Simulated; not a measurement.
# Si4La2, r2SCAN: a self-consistent calculation at fixed positions

Program: an electronic-structure code (development build), plane waves with its own PAW datasets. The cell is strained, with displaced atoms. It was generated, and needn't be a real material.

## Input

Lengths are in Å, energies in eV and positions fractional. Keys for the starting density, mixing and convergence are left out.

```yaml
crystal:
  lattice:
    - [-0.028822, 4.219945, 0.019605]
    - [4.2703, -0.028822, 0.022011]
    - [2.085391, 2.064078, -6.809759]
  atoms:
    - { symbol: Si, position: [0.382436, 0.399478, 0.178802] }
    - { symbol: Si, position: [0.171479, 0.644084, 0.68043] }
    - { symbol: Si, position: [0.310098, 0.849412, 0.337107] }
    - { symbol: Si, position: [0.573981, 0.588301, 0.845555] }
    - { symbol: La, position: [0.005063, 0.004945, 0.996212] }
    - { symbol: La, position: [0.746926, 0.256996, 0.488955] }
kpoints:
  mp_grid: { grid: [5, 5, 3], shift: [0.5, 0.5, 0.0] }
magnetization:
  spin_polarized: false
scf:
  occupations: { method: fermi_dirac }
  lower_state_search: "off"
hamiltonian:
  pseudopotentials: { kind: paw }
  xc: r2scan
basis:
  ecutwfc: 500
```

## Result

- Free energy: -15089.5178 eV per cell, -2514.9196 eV per atom (its zero depends on the PAW datasets)
- Energy extrapolated to zero smearing: -15089.4714 eV per cell
- Valence electrons: 38
- k-points at the start of the run: 38
- Spin: not polarised

Electrons near each atom are the smooth valence density's integral over a sphere (radii in Å: Si 1.40, La 1.40). The spheres may overlap, only waves up to 11 Å⁻¹ are summed, and the values aren't ionic charges.

| Atom | Electrons |
|---|---|
| Si 1 | 3.69 |
| Si 2 | 3.61 |
| Si 3 | 3.63 |
| Si 4 | 3.64 |
| La 5 | 8.30 |
| La 6 | 8.29 |

Long-wave Fourier components of the smooth valence density, as its integral over the cell times exp(-iG·r), in electrons:

| h k l | d, Å | Re | Im |
|---|---|---|---|
| 0 0 1 | 6.830 | 0.20 | -0.49 |
| 0 1 0 | 4.088 | 2.39 | -3.19 |
| 0 1 1 | 4.063 | 2.13 | 2.49 |
| 1 0 0 | 4.042 | 2.85 | 1.71 |
| 1 0 1 | 4.021 | 2.94 | -3.06 |
| 0 0 2 | 3.415 | 6.49 | 1.38 |
| 0 1 -1 | 3.131 | 4.89 | 4.41 |
| 1 0 -1 | 3.110 | 4.14 | -4.25 |
| 0 1 2 | 3.099 | 4.40 | -3.90 |
| 1 0 2 | 3.081 | 3.29 | 4.51 |
| 1 -1 0 | 3.022 | 0.07 | -0.12 |
| 1 1 1 | 2.981 | -0.03 | -0.15 |
| 1 -1 1 | 2.764 | 8.01 | 0.54 |
| 1 -1 -1 | 2.763 | 8.67 | 0.16 |

This state isn't known to be the ground state.
